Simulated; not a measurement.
# GeBaP2O8, r2SCAN: a self-consistent calculation at fixed positions

Program: an electronic-structure code (development build), plane waves with its own PAW datasets. The cell is strained, with displaced atoms. It was generated, and needn't be a real material.

## Input

Lengths are in Å, energies in eV and positions fractional. Keys for the starting density, mixing and convergence are left out.

```yaml
crystal:
  lattice:
    - [4.103953, 2.615494, -0.025962]
    - [4.080058, -2.577987, -0.017107]
    - [0.725886, 0.016545, -7.947991]
  atoms:
    - { symbol: Ge, position: [0.994562, 0.007376, 0.017212] }
    - { symbol: Ba, position: [0.000897, 0.016313, 0.492121] }
    - { symbol: P, position: [0.356559, 0.355089, 0.803578] }
    - { symbol: P, position: [0.636553, 0.645898, 0.200869] }
    - { symbol: O, position: [0.251984, 0.277459, 0.946079] }
    - { symbol: O, position: [0.777495, 0.767074, 0.045195] }
    - { symbol: O, position: [0.298233, 0.329811, 0.623024] }
    - { symbol: O, position: [0.674938, 0.711347, 0.367187] }
    - { symbol: O, position: [0.717374, 0.217721, 0.848651] }
    - { symbol: O, position: [0.77489, 0.243909, 0.167202] }
    - { symbol: O, position: [0.289761, 0.805607, 0.168388] }
    - { symbol: O, position: [0.239599, 0.725513, 0.817865] }
kpoints:
  mp_grid: { grid: [4, 4, 3], shift: [0.5, 0.5, 0.0] }
magnetization:
  spin_polarized: false
scf:
  occupations: { method: cold, width: 0.0412 }
  lower_state_search: "off"
hamiltonian:
  pseudopotentials: { kind: paw }
  xc: r2scan
basis:
  ecutwfc: 500
```

## Result

- Free energy: -16339.2766 eV per cell, -1361.6064 eV per atom (its zero depends on the PAW datasets)
- Energy extrapolated to zero smearing: -16339.2766 eV per cell
- Valence electrons: 82
- k-points at the start of the run: 24
- Spin: not polarised

Electrons near each atom are the smooth valence density's integral over a sphere (radii in Å: Ge 1.40, Ba 1.40, P 1.39, O 0.95). The spheres may overlap, only waves up to 11 Å⁻¹ are summed, and the values aren't ionic charges.

| Atom | Electrons |
|---|---|
| Ge 1 | 14.41 |
| Ba 2 | 7.28 |
| P 3 | 10.33 |
| P 4 | 9.08 |
| O 5 | 6.21 |
| O 6 | 5.94 |
| O 7 | 5.90 |
| O 8 | 5.99 |
| O 9 | 5.88 |
| O 10 | 5.89 |
| O 11 | 5.97 |
| O 12 | 5.83 |

Long-wave Fourier components of the smooth valence density, as the integral over the cell of the density times exp(-iG·r), in electrons:

| h k l | d, Å | Re | Im |
|---|---|---|---|
| 0 0 1 | 7.944 | 21.8 | -1.65 |
| 1 0 0 | 4.397 | 8.90 | -0.19 |
| 0 1 0 | 4.362 | 11.5 | -0.82 |
| 1 1 0 | 4.073 | 16.6 | 1.73 |
| 0 0 2 | 3.972 | 9.23 | -1.23 |
| 1 0 1 | 3.939 | 21.5 | 0.60 |
| 0 1 1 | 3.904 | 20.8 | -5.36 |
| 1 1 1 | 3.775 | -4.45 | 1.26 |
| 1 0 -1 | 3.761 | -6.39 | 2.69 |
| 0 1 -1 | 3.747 | -4.10 | 3.18 |
| 1 1 -1 | 3.491 | 24.1 | 3.12 |
| 1 0 2 | 3.031 | 12.8 | -1.67 |
| 0 1 2 | 3.011 | 11.8 | -5.13 |
| 1 1 2 | 2.991 | -2.72 | -0.15 |

This state isn't known to be the ground state.
